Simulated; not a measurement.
# Rh6CaAs4, a composed functional: a self-consistent calculation at fixed positions

Program: an electronic-structure code (development build), plane waves with its own PAW datasets. The cell is strained, with displaced atoms. It was generated, and needn't be a real material.

## Input

Lengths are in Å, energies in eV and positions fractional. Keys for the starting density, mixing and convergence are left out.

```yaml
crystal:
  lattice:
    - [7.120994, 0.181553, -0.150848]
    - [-3.403268, 6.163968, 0.10024]
    - [-0.078661, 0.014942, 3.905055]
  atoms:
    - { symbol: Rh, position: [0.524099, 0.461136, 0.958496] }
    - { symbol: Rh, position: [0.933582, 0.44904, 0.967434] }
    - { symbol: Rh, position: [0.539733, 0.071786, 0.032882] }
    - { symbol: Ca, position: [0.974942, 0.986021, 0.020528] }
    - { symbol: As, position: [0.828667, 0.191389, 0.494945] }
    - { symbol: As, position: [0.366546, 0.192249, 0.525446] }
    - { symbol: As, position: [0.797273, 0.622332, 0.42751] }
    - { symbol: As, position: [0.341492, 0.644729, 0.013102] }
    - { symbol: Rh, position: [0.191727, 0.811034, 0.467493] }
    - { symbol: Rh, position: [0.602705, 0.770392, 0.481181] }
    - { symbol: Rh, position: [0.210658, 0.440475, 0.51516] }
kpoints:
  mp_grid: { grid: [3, 3, 5], shift: [0.0, 0.5, 0.0] }
magnetization:
  spin_polarized: false
scf:
  occupations: { method: fermi_dirac }
  lower_state_search: "off"
hamiltonian:
  pseudopotentials: { kind: paw }
  xc:
    exchange: { pbe: { weight: 1.0, kappa: 0.819, mu: 0.2167 } }
    correlation: pbesol
basis:
  ecutwfc: 420
```

## Result

- Free energy: -59725.8976 eV per cell, -5429.6271 eV per atom (its zero depends on the PAW datasets)
- Energy extrapolated to zero smearing: -59725.8140 eV per cell
- Valence electrons: 172
- k-points at the start of the run: 23
- Spin: not polarised

Electrons near each atom are the smooth valence density's integral over a sphere (radii in Å: Rh 1.40, Ca 1.40, As 1.40). The spheres may overlap, only waves up to 11 Å⁻¹ are summed, and the values aren't ionic charges.

| Atom | Electrons |
|---|---|
| Rh 1 | 16.65 |
| Rh 2 | 16.36 |
| Rh 3 | 16.25 |
| Ca 4 | 8.60 |
| As 5 | 14.36 |
| As 6 | 14.40 |
| As 7 | 14.74 |
| As 8 | 14.89 |
| Rh 9 | 16.37 |
| Rh 10 | 16.77 |
| Rh 11 | 16.73 |

Long-wave Fourier components of the smooth valence density, as its integral over the cell times exp(-iG·r), in electrons:

| h k l | d, Å | Re | Im |
|---|---|---|---|
| 1 0 0 | 6.319 | -16.4 | -2.81 |
| 0 1 0 | 6.248 | -21.8 | 4.10 |
| 1 -1 0 | 6.049 | -10.1 | 7.01 |
| 0 0 1 | 3.902 | -15.7 | -5.10 |
| 1 1 0 | 3.677 | -1.37 | 1.61 |
| 2 -1 0 | 3.555 | -12.6 | 2.94 |
| 1 -2 0 | 3.517 | -6.22 | -15.5 |
| 1 0 -1 | 3.369 | -14.5 | 6.33 |
| 1 -1 -1 | 3.341 | -8.62 | -3.45 |
| 0 1 1 | 3.324 | 2.03 | -12.8 |
| 0 1 -1 | 3.296 | -17.3 | -1.09 |
| 1 0 1 | 3.273 | -5.73 | 4.24 |
| 1 -1 1 | 3.221 | -12.6 | 1.21 |
| 2 0 0 | 3.160 | -1.17 | 12.0 |

This state isn't known to be the ground state.
